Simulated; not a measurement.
# Ni2Ti2, LDA: a self-consistent calculation at fixed positions

Program: an electronic-structure code (development build), plane waves with its own PAW datasets. The cell is a known structure type with other elements put in, at an estimated volume. It was generated, and needn't be a real material.

## Input

Lengths are in Å, energies in eV and positions fractional. Keys for the starting density, mixing and convergence are left out.

```yaml
crystal:
  lattice:
    - [2.969404, 0.0, 0.0]
    - [0.0, 2.969404, 0.0]
    - [0.0, 0.0, 5.938808]
  atoms:
    - { symbol: Ni, position: [0.0, 0.0, 0.0], spin: 1.41, spin_axis: [-0.97866, -0.16317, 0.12488] }
    - { symbol: Ti, position: [0.5, 0.5, 0.25] }
    - { symbol: Ni, position: [0.0, 0.0, 0.5], spin: 1.41, spin_axis: [0.56135, 0.29052, 0.77491] }
    - { symbol: Ti, position: [0.5, 0.5, 0.75] }
kpoints:
  mp_grid: { grid: [6, 6, 3], shift: [0.0, 0.0, 0.0] }
magnetization:
  noncollinear: true
  spin_orbit: false
scf:
  occupations: { method: fermi_dirac }
hamiltonian:
  pseudopotentials: { kind: paw }
  xc: lda
basis:
  ecutwfc: 420
```

## Result

The moments were held by a constraint that the input above leaves out: spin_locking {"lock_directions": true}.

- Free energy: -16448.9237 eV per cell, -4112.2309 eV per atom (its zero depends on the PAW datasets)
- Energy extrapolated to zero smearing: -16448.8109 eV per cell
- Valence electrons: 60
- k-points at the start of the run: 20
- Spin: spinor wavefunctions, with every site's spin moment under 0.01 μB

Electrons near each atom are the smooth valence density's integral over a sphere (radii in Å: Ni 1.38, Ti 1.40). The spheres may overlap, only waves up to 11 Å⁻¹ are summed, and the values aren't ionic charges.

| Atom | Electrons |
|---|---|
| Ni 1 | 17.99 |
| Ti 2 | 11.20 |
| Ni 3 | 17.99 |
| Ti 4 | 11.20 |

Long-wave Fourier components of the smooth valence density, as its integral over the cell times exp(-iG·r), in electrons:

| h k l | d, Å | Re | Im |
|---|---|---|---|
| 0 0 2 | 2.969 | 12.7 | 0.00 |
| 0 1 0 | 2.969 | 12.7 | 0.00 |
| 1 0 0 | 2.969 | 12.7 | 0.00 |
| 0 1 2 | 2.100 | 31.9 | 0.00 |
| 0 1 -2 | 2.100 | 31.9 | 0.00 |
| 1 0 2 | 2.100 | 31.9 | 0.00 |
| 1 0 -2 | 2.100 | 31.9 | 0.00 |
| 1 1 0 | 2.100 | 31.9 | 0.00 |
| 1 -1 0 | 2.100 | 31.9 | 0.00 |
| 1 1 2 | 1.714 | 10.3 | 0.00 |
| 1 1 -2 | 1.714 | 10.3 | 0.00 |
| 1 -1 2 | 1.714 | 10.3 | 0.00 |
| 1 -1 -2 | 1.714 | 10.3 | 0.00 |
| 0 0 4 | 1.485 | 21.2 | 0.00 |
